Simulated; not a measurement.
# Au4S4, r2SCAN: a self-consistent calculation at fixed positions

Program: an electronic-structure code (development build), plane waves with its own PAW datasets. The cell is a known structure type with other elements put in, then strained and with its atoms displaced. It was generated, and needn't be a real material.

## Input

Lengths are in Å, energies in eV and positions fractional. Keys for the starting density, mixing and convergence are left out.

```yaml
crystal:
  lattice:
    - [6.883415, 0.048404, 0.029786]
    - [0.04742, 6.356988, -0.046268]
    - [0.015929, -0.025257, 3.537673]
  atoms:
    - { symbol: Au, position: [0.186486, 0.010981, 0.247942] }
    - { symbol: Au, position: [0.821589, 0.994423, 0.739863] }
    - { symbol: Au, position: [0.680401, 0.493279, 0.744864] }
    - { symbol: Au, position: [0.308047, 0.510805, 0.237838] }
    - { symbol: S, position: [0.591976, 0.187363, 0.238186] }
    - { symbol: S, position: [0.396969, 0.808026, 0.773756] }
    - { symbol: S, position: [0.091948, 0.312353, 0.752141] }
    - { symbol: S, position: [0.913108, 0.699765, 0.24207] }
kpoints:
  mp_grid: { grid: [3, 3, 5], shift: [0.0, 0.0, 0.0] }
magnetization:
  spin_polarized: false
scf:
  occupations: { method: fermi_dirac }
  lower_state_search: "off"
hamiltonian:
  pseudopotentials: { kind: paw }
  xc: r2scan
basis:
  ecutwfc: 500
```

## Result

- Free energy: -56273.7935 eV per cell, -7034.2242 eV per atom (its zero depends on the PAW datasets)
- Energy extrapolated to zero smearing: -56273.6949 eV per cell
- Valence electrons: 100
- k-points at the start of the run: 23
- Spin: not polarised

Electrons near each atom are the smooth valence density's integral over a sphere (radii in Å: Au 1.40, S 1.32). The spheres may overlap, only waves up to 11 Å⁻¹ are summed, and the values aren't ionic charges.

| Atom | Electrons |
|---|---|
| Au 1 | 17.73 |
| Au 2 | 17.71 |
| Au 3 | 17.67 |
| Au 4 | 17.71 |
| S 5 | 5.14 |
| S 6 | 5.19 |
| S 7 | 5.17 |
| S 8 | 5.15 |

Long-wave Fourier components of the smooth valence density, as its integral over the cell times exp(-iG·r), in electrons:

| h k l | d, Å | Re | Im |
|---|---|---|---|
| 1 0 0 | 6.883 | 1.02 | -1.26 |
| 0 1 0 | 6.356 | 0.23 | 0.05 |
| 1 1 0 | 4.704 | 19.9 | 0.30 |
| 1 -1 0 | 4.636 | 19.0 | 0.28 |
| 0 0 1 | 3.537 | 0.85 | 0.01 |
| 2 0 0 | 3.441 | -30.4 | -0.40 |
| 0 2 0 | 3.178 | 40.4 | -1.23 |
| 1 0 1 | 3.158 | -39.3 | -2.36 |
| 1 0 -1 | 3.135 | 37.5 | -1.96 |
| 0 1 -1 | 3.110 | -1.12 | 0.65 |
| 0 1 1 | 3.072 | -0.83 | 0.00 |
| 2 1 0 | 3.045 | -10.0 | 2.08 |
| 2 -1 0 | 3.008 | 11.2 | 2.27 |
| 1 2 0 | 2.901 | -0.72 | -0.10 |

This state isn't known to be the ground state.
